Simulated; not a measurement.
# S4FCu3, a composed functional: a self-consistent calculation at fixed positions

Program: an electronic-structure code (development build), plane waves with its own PAW datasets. The cell is a known structure type with other elements put in, then strained and with its atoms displaced. It was generated, and needn't be a real material.

## Input

Lengths are in Å, energies in eV and positions fractional. Keys for the starting density, mixing and convergence are left out.

```yaml
crystal:
  lattice:
    - [-3.167326, 3.233648, 3.448206]
    - [3.241468, -3.298179, 3.586879]
    - [3.251142, 3.381995, -3.512737]
  atoms:
    - { symbol: S, position: [0.333778, 0.274006, 0.320785] }
    - { symbol: S, position: [0.677449, 0.990352, 0.991201] }
    - { symbol: S, position: [0.004396, 0.047059, 0.669736] }
    - { symbol: S, position: [0.967793, 0.661584, 0.012059] }
    - { symbol: F, position: [0.998751, 0.008968, 0.008724] }
    - { symbol: Cu, position: [0.009054, 0.498534, 0.511462] }
    - { symbol: Cu, position: [0.523458, 0.011119, 0.502478] }
    - { symbol: Cu, position: [0.492152, 0.478905, 0.987083] }
kpoints:
  mp_grid: { grid: [4, 4, 4], shift: [0.5, 0.5, 0.0] }
magnetization:
  spin_polarized: false
scf:
  occupations: { method: fermi_dirac, width: 0.0821 }
  lower_state_search: "off"
hamiltonian:
  pseudopotentials: { kind: paw }
  xc:
    exchange: { pbe: { weight: 1.0, kappa: 1.122, mu: 0.1929 } }
    correlation: lyp
basis:
  ecutwfc: 420
```

## Result

- Free energy: -24245.8221 eV per cell, -3030.7278 eV per atom (its zero depends on the PAW datasets)
- Energy extrapolated to zero smearing: -24245.7459 eV per cell
- Valence electrons: 88
- k-points at the start of the run: 32
- Spin: not polarised

Electrons near each atom are the smooth valence density's integral over a sphere (radii in Å: S 1.32, F 0.96, Cu 1.40). The spheres may overlap, only waves up to 11 Å⁻¹ are summed, and the values aren't ionic charges.

| Atom | Electrons |
|---|---|
| S 1 | 5.29 |
| S 2 | 5.31 |
| S 3 | 5.12 |
| S 4 | 5.09 |
| F 5 | 6.81 |
| Cu 6 | 17.92 |
| Cu 7 | 18.12 |
| Cu 8 | 18.02 |

Long-wave Fourier components of the smooth valence density, as its integral over the cell times exp(-iG·r), in electrons:

| h k l | d, Å | Re | Im |
|---|---|---|---|
| 0 1 -1 | 4.865 | -8.09 | 3.18 |
| 0 1 0 | 4.823 | -5.18 | -5.54 |
| 1 0 0 | 4.772 | -6.09 | 1.64 |
| 1 0 -1 | 4.717 | -6.41 | -0.50 |
| 0 0 1 | 4.693 | -6.21 | 2.35 |
| 1 -1 0 | 4.573 | -5.82 | 0.90 |
| 1 1 -1 | 3.516 | 44.6 | -1.42 |
| 1 -1 1 | 3.307 | 43.7 | -3.39 |
| 1 -1 -1 | 3.245 | 47.5 | -2.75 |
| 0 2 -1 | 2.828 | -9.63 | -2.56 |
| 1 1 0 | 2.817 | -11.4 | 10.5 |
| 1 1 -2 | 2.811 | -9.87 | 7.99 |
| 2 0 -1 | 2.749 | -10.5 | 0.59 |
| 0 1 -2 | 2.749 | -10.2 | 3.27 |

This state isn't known to be the ground state.
